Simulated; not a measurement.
# K2CoF4, PBEsol: a self-consistent calculation at fixed positions

Program: an electronic-structure code (development build), plane waves with its own PAW datasets. The cell is a known structure type with other elements put in, at an estimated volume. It was generated, and needn't be a real material.

## Input

Lengths are in Å, energies in eV and positions fractional. Keys for the starting density, mixing and convergence are left out.

```yaml
crystal:
  lattice:
    - [0.0, 3.965009, 0.0]
    - [3.965009, 0.0, 0.0]
    - [1.982505, 1.982505, -6.465741]
  atoms:
    - { symbol: K, position: [0.35377, 0.35377, 0.29246] }
    - { symbol: K, position: [0.64623, 0.64623, 0.70754] }
    - { symbol: Co, position: [0.0, 0.0, 0.0] }
    - { symbol: F, position: [0.5, 0.0, 0.0] }
    - { symbol: F, position: [0.0, 0.5, 0.0] }
    - { symbol: F, position: [0.15331, 0.15331, 0.69338] }
    - { symbol: F, position: [0.84669, 0.84669, 0.30662] }
kpoints:
  mp_grid: { grid: [5, 5, 3], shift: [0.5, 0.5, 0.0] }
magnetization:
  spin_polarized: false
scf:
  occupations: { method: fermi_dirac }
  lower_state_search: "off"
hamiltonian:
  pseudopotentials: { kind: paw }
  xc: pbesol
basis:
  ecutwfc: 420
```

## Result

- Free energy: -11331.2735 eV per cell, -1618.7534 eV per atom (its zero depends on the PAW datasets)
- Energy extrapolated to zero smearing: -11331.2106 eV per cell
- Valence electrons: 63
- k-points at the start of the run: 24
- Spin: not polarised

Electrons near each atom are the smooth valence density's integral over a sphere (radii in Å: K 1.40, Co 1.39, F 0.96). The spheres may overlap, only waves up to 11 Å⁻¹ are summed, and the values aren't ionic charges.

| Atom | Electrons |
|---|---|
| K 1 | 7.86 |
| K 2 | 7.86 |
| Co 3 | 17.02 |
| F 4 | 6.71 |
| F 5 | 6.71 |
| F 6 | 6.69 |
| F 7 | 6.69 |

Long-wave Fourier components of the smooth valence density, as its integral over the cell times exp(-iG·r), in electrons:

| h k l | d, Å | Re | Im |
|---|---|---|---|
| 0 0 1 | 6.466 | 20.4 | 0.00 |
| 0 1 0 | 3.791 | 13.4 | 0.00 |
| 1 0 0 | 3.791 | 13.4 | 0.00 |
| 0 1 1 | 3.791 | 13.4 | 0.00 |
| 1 0 1 | 3.791 | 13.4 | 0.00 |
| 0 0 2 | 3.233 | 6.28 | 0.00 |
| 0 1 -1 | 2.918 | 10.9 | 0.00 |
| 1 0 -1 | 2.918 | 10.9 | 0.00 |
| 0 1 2 | 2.918 | 10.9 | 0.00 |
| 1 0 2 | 2.918 | 10.9 | 0.00 |
| 1 1 1 | 2.804 | 21.6 | 0.00 |
| 1 -1 0 | 2.804 | 21.6 | 0.00 |
| 1 1 0 | 2.572 | -4.26 | 0.00 |
| 1 1 2 | 2.572 | -4.26 | 0.00 |

This state isn't known to be the ground state.
